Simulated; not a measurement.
# B2Tm, PBEsol: a self-consistent calculation at fixed positions

Program: an electronic-structure code (development build), plane waves with its own PAW datasets. The cell matches entry 1510846 of the Crystallography Open Database, at 1.046 times its volume per atom.

## Input

Lengths are in Å, energies in eV and positions fractional. Keys for the starting density, mixing and convergence are left out.

```yaml
crystal:
  lattice:
    - [1.653334, 2.863654, 0.0]
    - [-1.653334, 2.863654, 0.0]
    - [0.0, 0.0, 3.804095]
  atoms:
    - { symbol: B, position: [0.3333, 0.3334, 0.5] }
    - { symbol: B, position: [0.6666, 0.6667, 0.5] }
    - { symbol: Tm, position: [0.0, 0.0, 0.0] }
kpoints:
  mp_grid: { grid: [6, 6, 5], shift: [0.0, 0.0, 0.0] }
magnetization:
  spin_polarized: false
scf:
  occupations: { method: gaussian, width: 0.123 }
  lower_state_search: "off"
hamiltonian:
  pseudopotentials: { kind: paw }
  xc: pbesol
basis:
  ecutwfc: 420
```

## Result

- Free energy: -13101.9565 eV per cell, -4367.3188 eV per atom (its zero depends on the PAW datasets)
- Energy extrapolated to zero smearing: -13101.9121 eV per cell
- Valence electrons: 29
- k-points at the start of the run: 39
- Spin: not polarised

Electrons near each atom are the smooth valence density's integral over a sphere (radii in Å: B 1.15, Tm 1.40). The spheres may overlap, only waves up to 11 Å⁻¹ are summed, and the values aren't ionic charges.

| Atom | Electrons |
|---|---|
| B 1 | 2.87 |
| B 2 | 2.87 |
| Tm 3 | 21.11 |

Long-wave Fourier components of the smooth valence density, as its integral over the cell times exp(-iG·r), in electrons:

| h k l | d, Å | Re | Im |
|---|---|---|---|
| 0 0 1 | 3.804 | 14.0 | 0.00 |
| 0 1 0 | 2.864 | 14.0 | 0.00 |
| 1 0 0 | 2.864 | 14.0 | 0.00 |
| 1 1 0 | 2.864 | 14.0 | 0.00 |
| 0 1 1 | 2.288 | 13.8 | 0.00 |
| 0 1 -1 | 2.288 | 13.8 | 0.00 |
| 1 0 1 | 2.288 | 13.8 | 0.00 |
| 1 0 -1 | 2.288 | 13.8 | 0.00 |
| 1 1 1 | 2.288 | 13.8 | 0.00 |
| 1 1 -1 | 2.288 | 13.8 | 0.00 |
| 0 0 2 | 1.902 | 11.6 | 0.00 |
| 1 -1 0 | 1.653 | 9.51 | 0.00 |
| 2 1 0 | 1.653 | 9.51 | 0.00 |
| 1 2 0 | 1.653 | 9.51 | 0.00 |

This state isn't known to be the ground state.
